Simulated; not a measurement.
# PtF6Hg, Hartree-Fock: a self-consistent calculation at fixed positions

Program: an electronic-structure code (development build), plane waves with its own PAW datasets. The cell is a known structure type with other elements put in, then strained and with its atoms displaced. It was generated, and needn't be a real material.

## Input

Lengths are in Å, energies in eV and positions fractional. Keys for the starting density, mixing and convergence are left out.

```yaml
crystal:
  lattice:
    - [2.58195, 4.543853, 0.007921]
    - [-2.598752, 4.553554, 0.004334]
    - [0.008919, -3.025925, 4.70116]
  atoms:
    - { symbol: Pt, position: [0.021658, 0.010128, 0.009208] }
    - { symbol: F, position: [0.234953, 0.62742, 0.732218] }
    - { symbol: F, position: [0.86586, 0.208594, 0.714763] }
    - { symbol: F, position: [0.640956, 0.885419, 0.75655] }
    - { symbol: F, position: [0.77412, 0.343337, 0.237557] }
    - { symbol: F, position: [0.134895, 0.749104, 0.239061] }
    - { symbol: F, position: [0.365088, 0.133186, 0.257418] }
    - { symbol: Hg, position: [0.560955, 0.493063, 0.533657] }
kpoints:
  mp_grid: { grid: [3, 3, 2], shift: [0, 0, 0] }
magnetization:
  spin_polarized: false
scf:
  occupations: { method: fermi_dirac }
hamiltonian:
  pseudopotentials: { kind: paw }
  xc: hf
basis:
  ecutwfc: 420
```

## Result

The hybrid ran on the mesh above. Its free energy and density were then corrected to a 4×4×4 mesh, by adding the change that a PBE run showed between the two meshes.

- Free energy: -30863.5933 eV per cell, -3857.9492 eV per atom (its zero depends on the PAW datasets)
- Valence electrons: 80
- k-points at the start of the run: 10
- Spin: not polarised

Electrons near each atom are the smooth valence density's integral over a sphere (radii in Å: Pt 1.40, F 0.96, Hg 1.40). The spheres may overlap, only waves up to 11 Å⁻¹ are summed, and the values aren't ionic charges.

| Atom | Electrons |
|---|---|
| Pt 1 | 17.11 |
| F 2 | 6.85 |
| F 3 | 7.00 |
| F 4 | 6.88 |
| F 5 | 6.93 |
| F 6 | 6.82 |
| F 7 | 6.88 |
| Hg 8 | 19.17 |

Long-wave Fourier components of the smooth valence density, as its integral over the cell times exp(-iG·r), in electrons:

| h k l | d, Å | Re | Im |
|---|---|---|---|
| 0 0 1 | 4.705 | -3.13 | 2.42 |
| 1 1 -1 | 4.326 | -0.04 | -0.07 |
| 0 1 0 | 4.295 | 0.43 | -2.48 |
| 1 0 0 | 4.286 | 0.50 | 4.01 |
| 1 1 0 | 3.828 | 32.2 | -4.46 |
| 0 1 -1 | 3.800 | 32.4 | 3.59 |
| 1 0 -1 | 3.787 | 32.2 | -2.93 |
| 1 1 -2 | 2.784 | 16.8 | 2.48 |
| 0 1 1 | 2.779 | 15.8 | -1.09 |
| 1 0 1 | 2.779 | 13.3 | -8.51 |
| 1 2 -1 | 2.621 | 6.10 | -3.20 |
| 2 1 -1 | 2.613 | 5.63 | -7.21 |
| 1 -1 0 | 2.590 | 4.70 | -3.25 |
| 1 1 1 | 2.402 | -3.78 | 3.55 |

This state isn't known to be the ground state.
